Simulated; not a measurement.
# BaMg2Li2Si2, a composed functional: a self-consistent calculation at fixed positions

Program: an electronic-structure code (development build), plane waves with its own PAW datasets. The cell is strained, with displaced atoms. It was generated, and needn't be a real material.

## Input

Lengths are in Å, energies in eV and positions fractional. Keys for the starting density, mixing and convergence are left out.

```yaml
crystal:
  lattice:
    - [2.261801, 4.04722, -0.004912]
    - [-2.358421, 4.103004, 0.073267]
    - [-2.474512, 1.46112, 8.926638]
  atoms:
    - { symbol: Ba, position: [0.077123, 0.998743, 0.992563] }
    - { symbol: Mg, position: [0.916806, 0.231671, 0.595829] }
    - { symbol: Mg, position: [0.24708, 0.677447, 0.390486] }
    - { symbol: Li, position: [0.450814, 0.186003, 0.25034] }
    - { symbol: Li, position: [0.624762, 0.844391, 0.716167] }
    - { symbol: Si, position: [0.734895, 0.505782, 0.283406] }
    - { symbol: Si, position: [0.236558, 0.496986, 0.734937] }
kpoints:
  mp_grid: { grid: [3, 3, 1], shift: [0, 0, 0] }
magnetization:
  spin_polarized: false
scf:
  occupations: { method: fermi_dirac }
hamiltonian:
  pseudopotentials: { kind: paw }
  xc:
    exchange: pbe
    correlation: pbe
    exx: { coeff: 0.49, omega: 0.143 }
basis:
  ecutwfc: 420
```

## Result

The hybrid ran on the mesh above. Its free energy and density were then corrected to a 5×5×2 mesh, by adding the change that a PBE run showed between the two meshes.

- Free energy: -11492.5840 eV per cell, -1641.7977 eV per atom (its zero depends on the PAW datasets)
- Valence electrons: 44
- k-points at the start of the run: 5
- Spin: not polarised

Electrons near each atom are the smooth valence density's integral over a sphere (radii in Å: Ba 1.40, Mg 1.40, Li 1.40, Si 1.40). The spheres may overlap, only waves up to 11 Å⁻¹ are summed, and the values aren't ionic charges.

| Atom | Electrons |
|---|---|
| Ba 1 | 7.34 |
| Mg 2 | 8.86 |
| Mg 3 | 8.98 |
| Li 4 | 2.73 |
| Li 5 | 2.78 |
| Si 6 | 3.27 |
| Si 7 | 3.15 |

Long-wave Fourier components of the smooth valence density, as its integral over the cell times exp(-iG·r), in electrons:

| h k l | d, Å | Re | Im |
|---|---|---|---|
| 0 0 1 | 8.871 | -8.20 | -0.23 |
| 0 0 2 | 4.436 | 1.16 | 0.56 |
| 0 1 1 | 4.034 | 13.0 | 3.93 |
| 1 1 0 | 4.017 | 12.8 | -3.94 |
| 1 0 0 | 3.922 | 7.87 | -5.35 |
| 1 1 1 | 3.913 | -0.45 | -2.15 |
| 0 1 0 | 3.842 | 0.43 | -0.86 |
| 1 0 -1 | 3.833 | 4.28 | -4.98 |
| 0 1 2 | 3.524 | -7.50 | -5.57 |
| 1 1 -1 | 3.450 | -8.98 | 3.12 |
| 1 0 1 | 3.383 | -7.09 | 4.87 |
| 1 1 2 | 3.261 | 1.36 | -0.97 |
| 1 0 -2 | 3.218 | -1.71 | 2.60 |
| 0 1 -1 | 3.171 | 0.68 | -2.38 |

This state isn't known to be the ground state.
